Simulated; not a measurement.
# P4Cu4Hf4, PBE: a self-consistent calculation at fixed positions

Program: an electronic-structure code (development build), plane waves with its own PAW datasets. The cell is strained, with displaced atoms. It was generated, and needn't be a real material.

## Input

Lengths are in Å, energies in eV and positions fractional. Keys for the starting density, mixing and convergence are left out.

```yaml
crystal:
  lattice:
    - [5.803126, 3.347892, 0.030843]
    - [-3.863731, 6.68709, -0.004183]
    - [1.962331, 3.357219, 6.301071]
  atoms:
    - { symbol: P, position: [0.057974, 0.195531, 0.214001] }
    - { symbol: P, position: [0.04432, 0.697084, 0.235239] }
    - { symbol: P, position: [0.547158, 0.937175, 0.232384] }
    - { symbol: P, position: [0.559402, 0.439904, 0.232304] }
    - { symbol: Cu, position: [0.350002, 0.837758, 0.62991] }
    - { symbol: Cu, position: [0.353088, 0.336261, 0.630934] }
    - { symbol: Cu, position: [0.855598, 0.088875, 0.632141] }
    - { symbol: Cu, position: [0.853774, 0.592772, 0.630664] }
    - { symbol: Hf, position: [0.002484, 0.999108, 0.992637] }
    - { symbol: Hf, position: [0.003121, 0.493976, 0.99621] }
    - { symbol: Hf, position: [0.492613, 0.745875, 0.001109] }
    - { symbol: Hf, position: [0.48975, 0.243706, 0.002793] }
kpoints:
  mp_grid: { grid: [3, 3, 3], shift: [0.5, 0.5, 0.5] }
magnetization:
  spin_polarized: false
scf:
  occupations: { method: fermi_dirac }
  lower_state_search: "off"
hamiltonian:
  pseudopotentials: { kind: paw }
  xc: pbe
basis:
  ecutwfc: 420
```

## Result

- Free energy: -92406.2403 eV per cell, -7700.5200 eV per atom (its zero depends on the PAW datasets)
- Energy extrapolated to zero smearing: -92406.1708 eV per cell
- Valence electrons: 200
- k-points at the start of the run: 14
- Spin: not polarised

Electrons near each atom are the smooth valence density's integral over a sphere (radii in Å: P 1.39, Cu 1.40, Hf 1.40). The spheres may overlap, only waves up to 11 Å⁻¹ are summed, and the values aren't ionic charges.

| Atom | Electrons |
|---|---|
| P 1 | 4.58 |
| P 2 | 4.49 |
| P 3 | 4.49 |
| P 4 | 4.48 |
| Cu 5 | 18.10 |
| Cu 6 | 18.10 |
| Cu 7 | 18.05 |
| Cu 8 | 18.09 |
| Hf 9 | 23.71 |
| Hf 10 | 23.73 |
| Hf 11 | 23.69 |
| Hf 12 | 23.73 |

Long-wave Fourier components of the smooth valence density, as its integral over the cell times exp(-iG·r), in electrons:

| h k l | d, Å | Re | Im |
|---|---|---|---|
| 0 1 0 | 7.385 | 0.74 | -0.39 |
| 0 0 1 | 6.287 | 46.8 | 37.0 |
| 1 0 1 | 5.935 | 0.42 | -0.37 |
| 1 0 0 | 5.890 | 0.65 | -3.67 |
| 0 1 1 | 5.677 | 0.14 | -0.67 |
| 1 1 1 | 4.966 | -1.03 | -0.35 |
| 1 -1 0 | 4.955 | 0.81 | -0.12 |
| 1 -1 1 | 4.348 | -0.22 | 2.39 |
| 1 1 0 | 4.319 | -0.81 | -0.68 |
| 0 1 -1 | 4.216 | 0.39 | -2.12 |
| 0 2 0 | 3.692 | -1.68 | -1.12 |
| 0 2 1 | 3.690 | 1.69 | 0.56 |
| 1 1 2 | 3.578 | -0.75 | 0.01 |
| 1 0 2 | 3.568 | -0.70 | -0.49 |

This state isn't known to be the ground state.
